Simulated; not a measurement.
# K2Mn2C2O8, r2SCAN +U: a self-consistent calculation at fixed positions

Program: an electronic-structure code (development build), plane waves with its own PAW datasets. The cell is a known structure type with other elements put in, at an estimated volume. It was generated, and needn't be a real material.

## Input

Lengths are in Å, energies in eV and positions fractional. Keys for the starting density, mixing and convergence are left out.

```yaml
crystal:
  lattice:
    - [4.98762245, 0.0, 0.0]
    - [-2.49381122, 4.31941039, 0.0]
    - [0.0, 0.0, 8.40096974]
  atoms:
    - { symbol: K, position: [0.0, 0.0, 0.2435] }
    - { symbol: K, position: [0.0, 0.0, 0.7435] }
    - { symbol: Mn, position: [0.33333, 0.66667, 0.0486] }
    - { symbol: Mn, position: [0.66666, 0.33333, 0.5486] }
    - { symbol: C, position: [0.33333, 0.66667, 0.43] }
    - { symbol: C, position: [0.66666, 0.33333, 0.93] }
    - { symbol: O, position: [0.3831, 0.9864, 0.4895] }
    - { symbol: O, position: [0.3967, 0.3831, 0.9895] }
    - { symbol: O, position: [0.0136, 0.3967, 0.4895] }
    - { symbol: O, position: [0.6169, 0.0136, 0.9895] }
    - { symbol: O, position: [0.6033, 0.6169, 0.4895] }
    - { symbol: O, position: [0.9864, 0.6033, 0.9895] }
    - { symbol: O, position: [0.33333, 0.66667, 0.25] }
    - { symbol: O, position: [0.66666, 0.33333, 0.75] }
kpoints:
  mp_grid: { grid: [4, 4, 2], shift: [0.0, 0.0, 0.5] }
magnetization:
  spin_polarized: false
scf:
  occupations: { method: cold, width: 0.0233 }
  lower_state_search: "off"
hamiltonian:
  pseudopotentials: { kind: paw }
  xc: r2scan
  hubbard:
    projectors: all-electron-ortho-atomic
    sites: [{ species: Mn, l: d, u_eff: 4.54 }]
basis:
  ecutwfc: 500
```

## Result

- Free energy: -15930.2898 eV per cell, -1137.8778 eV per atom (its zero depends on the PAW datasets)
- Energy extrapolated to zero smearing: -15930.2898 eV per cell
- Valence electrons: 104
- k-points at the start of the run: 4
- Spin: not polarised

Electrons near each atom are the smooth valence density's integral over a sphere (radii in Å: K 1.40, Mn 1.40, C 1.06, O 0.95). The spheres may overlap, only waves up to 11 Å⁻¹ are summed, and the values aren't ionic charges.

| Atom | Electrons |
|---|---|
| K 1 | 7.86 |
| K 2 | 7.86 |
| Mn 3 | 17.49 |
| Mn 4 | 17.49 |
| C 5 | 4.09 |
| C 6 | 4.09 |
| O 7 | 5.85 |
| O 8 | 5.85 |
| O 9 | 5.85 |
| O 10 | 5.85 |
| O 11 | 5.85 |
| O 12 | 5.85 |
| O 13 | 5.89 |
| O 14 | 5.89 |

Eigenvalues of the Hubbard occupation matrices (for one spin):

- Mn 3 3d: 0.22 0.24 0.24 0.97 0.97
- Mn 4 3d: 0.22 0.24 0.24 0.97 0.97

Long-wave Fourier components of the smooth valence density, as its integral over the cell times exp(-iG·r), in electrons:

| h k l | d, Å | Re | Im |
|---|---|---|---|
| 1 0 0 | 4.319 | -12.7 | 0.00 |
| 1 -1 0 | 4.319 | -12.7 | 0.00 |
| 0 1 0 | 4.319 | -12.7 | 0.00 |
| 0 0 2 | 4.200 | 30.9 | -6.62 |
| 0 1 1 | 3.841 | 16.8 | 13.8 |
| 0 1 -1 | 3.841 | -16.8 | 13.8 |
| 1 0 1 | 3.841 | -16.8 | -13.8 |
| 1 0 -1 | 3.841 | 16.8 | -13.8 |
| 1 -1 1 | 3.841 | 16.8 | 13.8 |
| 1 -1 -1 | 3.841 | -16.8 | 13.8 |
| 1 0 2 | 3.011 | -20.0 | 3.04 |
| 1 0 -2 | 3.011 | -20.0 | -3.04 |
| 1 -1 2 | 3.011 | -20.0 | 3.04 |
| 1 -1 -2 | 3.011 | -20.0 | -3.04 |

This state isn't known to be the ground state.
